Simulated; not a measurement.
# TlSc, a composed functional: a self-consistent calculation at fixed positions

Program: an electronic-structure code (development build), plane waves with its own PAW datasets. The cell is a known structure type with other elements put in, then strained and with its atoms displaced. It was generated, and needn't be a real material.

## Input

Lengths are in Å, energies in eV and positions fractional. Keys for the starting density, mixing and convergence are left out.

```yaml
crystal:
  lattice:
    - [3.731264, -0.041806, -0.021332]
    - [-0.041806, 3.730203, -0.034256]
    - [-0.021332, -0.034256, 3.721372]
  atoms:
    - { symbol: Tl, position: [0.962036, 0.032437, 0.083759] }
    - { symbol: Sc, position: [0.510572, 0.464149, 0.561758] }
kpoints:
  mp_grid: { grid: [5, 5, 5], shift: [0.0, 0.5, 0.0] }
magnetization:
  spin_polarized: false
scf:
  occupations: { method: fermi_dirac }
  lower_state_search: "off"
hamiltonian:
  pseudopotentials: { kind: paw }
  xc: { exchange: b88, correlation: vwn5 }
basis:
  ecutwfc: 420
```

## Result

- Free energy: -13747.2516 eV per cell, -6873.6258 eV per atom (its zero depends on the PAW datasets)
- Energy extrapolated to zero smearing: -13747.2220 eV per cell
- Valence electrons: 24
- k-points at the start of the run: 63
- Spin: not polarised

Electrons near each atom are the smooth valence density's integral over a sphere (radii in Å: Tl 1.40, Sc 1.40). The spheres may overlap, only waves up to 11 Å⁻¹ are summed, and the values aren't ionic charges.

| Atom | Electrons |
|---|---|
| Tl 1 | 11.44 |
| Sc 2 | 9.42 |

Long-wave Fourier components of the smooth valence density, as its integral over the cell times exp(-iG·r), in electrons:

| h k l | d, Å | Re | Im |
|---|---|---|---|
| 1 0 0 | 3.730 | 0.88 | 2.53 |
| 0 1 0 | 3.729 | 1.13 | -3.41 |
| 0 0 1 | 3.721 | 0.49 | -1.48 |
| 1 -1 0 | 2.668 | 10.9 | 0.93 |
| 0 1 -1 | 2.659 | 10.3 | 5.16 |
| 1 0 -1 | 2.650 | 9.65 | 5.90 |
| 1 0 1 | 2.619 | 10.6 | -4.11 |
| 0 1 1 | 2.610 | 9.83 | -4.78 |
| 1 1 0 | 2.608 | 11.3 | 1.08 |
| 1 -1 1 | 2.173 | 0.73 | 2.54 |
| 1 -1 -1 | 2.163 | -2.15 | 3.10 |
| 1 1 -1 | 2.157 | -0.28 | -0.10 |
| 1 1 1 | 2.115 | -0.71 | -0.94 |
| 2 0 0 | 1.865 | 6.62 | 0.99 |

This state isn't known to be the ground state.
